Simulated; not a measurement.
# C6N2AsBr, r2SCAN: a self-consistent calculation at fixed positions

Program: an electronic-structure code (development build), plane waves with its own PAW datasets. The cell is a crystal's, with a point defect. It was generated, and needn't be a real material. It carries a charge of +1 e.

## Input

Lengths are in Å, energies in eV and positions fractional. Keys for the starting density, mixing and convergence are left out.

```yaml
crystal:
  lattice:
    - [4.915938, -0.014429, -0.010401]
    - [-0.017483, 5.998366, -0.032849]
    - [-0.610715, -0.031089, 5.965199]
  atoms:
    - { symbol: C, position: [0.0367, 0.251269, 0.735738] }
    - { symbol: C, position: [0.958726, 0.75057, 0.262787] }
    - { symbol: C, position: [0.888623, 0.249108, 0.877292] }
    - { symbol: C, position: [0.112138, 0.752945, 0.113669] }
    - { symbol: C, position: [0.712838, 0.247515, 0.033766] }
    - { symbol: C, position: [0.280658, 0.755265, 0.963304] }
    - { symbol: "N", position: [0.5673, 0.250201, 0.171755] }
    - { symbol: "N", position: [0.427864, 0.750141, 0.825245] }
    - { symbol: As, position: [0.244423, 0.249517, 0.527492] }
    - { symbol: Br, position: [0.747692, 0.744917, 0.467019] }
kpoints:
  mp_grid: { grid: [4, 3, 3], shift: [0.5, 0.0, 0.0] }
magnetization:
  spin_polarized: false
scf:
  occupations: { method: cold, width: 0.0168 }
  lower_state_search: "off"
hamiltonian:
  pseudopotentials: { kind: paw }
  xc: r2scan
total_charge: 1
basis:
  ecutwfc: 500
```

## Result

- Free energy: -9928.5504 eV per cell, -992.8550 eV per atom (its zero depends on the PAW datasets)
- Energy extrapolated to zero smearing: -9928.5504 eV per cell
- Valence electrons: 55
- k-points at the start of the run: 18
- Spin: not polarised

Electrons near each atom are the smooth valence density's integral over a sphere (radii in Å: C 1.06, N 1.02, As 1.40, Br 1.40). The spheres may overlap, only waves up to 11 Å⁻¹ are summed, and the values aren't ionic charges.

| Atom | Electrons |
|---|---|
| C 1 | 4.70 |
| C 2 | 4.49 |
| C 3 | 4.75 |
| C 4 | 4.82 |
| C 5 | 5.07 |
| C 6 | 5.17 |
| N 7 | 5.24 |
| N 8 | 5.25 |
| As 9 | 14.01 |
| Br 10 | 6.37 |

Long-wave Fourier components of the smooth valence density, as the integral over the cell of the density times exp(-iG·r), in electrons:

| h k l | d, Å | Re | Im |
|---|---|---|---|
| 0 1 0 | 5.998 | 0.09 | -7.62 |
| 0 0 1 | 5.964 | -2.97 | 1.38 |
| 1 0 0 | 4.889 | 2.24 | -7.65 |
| 0 1 -1 | 4.253 | -4.04 | 7.57 |
| 0 1 1 | 4.206 | 4.57 | 7.56 |
| 1 0 -1 | 3.990 | -7.93 | 6.76 |
| 1 -1 0 | 3.803 | 4.34 | 0.10 |
| 1 1 0 | 3.777 | -4.30 | -0.54 |
| 1 0 1 | 3.602 | 3.50 | 7.28 |
| 1 1 -1 | 3.325 | 8.37 | 1.75 |
| 1 -1 -1 | 3.320 | -8.29 | -1.48 |
| 1 -1 1 | 3.104 | -33.6 | 0.27 |
| 1 1 1 | 3.072 | 33.3 | -0.25 |
| 0 2 0 | 2.999 | -33.2 | -0.03 |

This state isn't known to be the ground state.
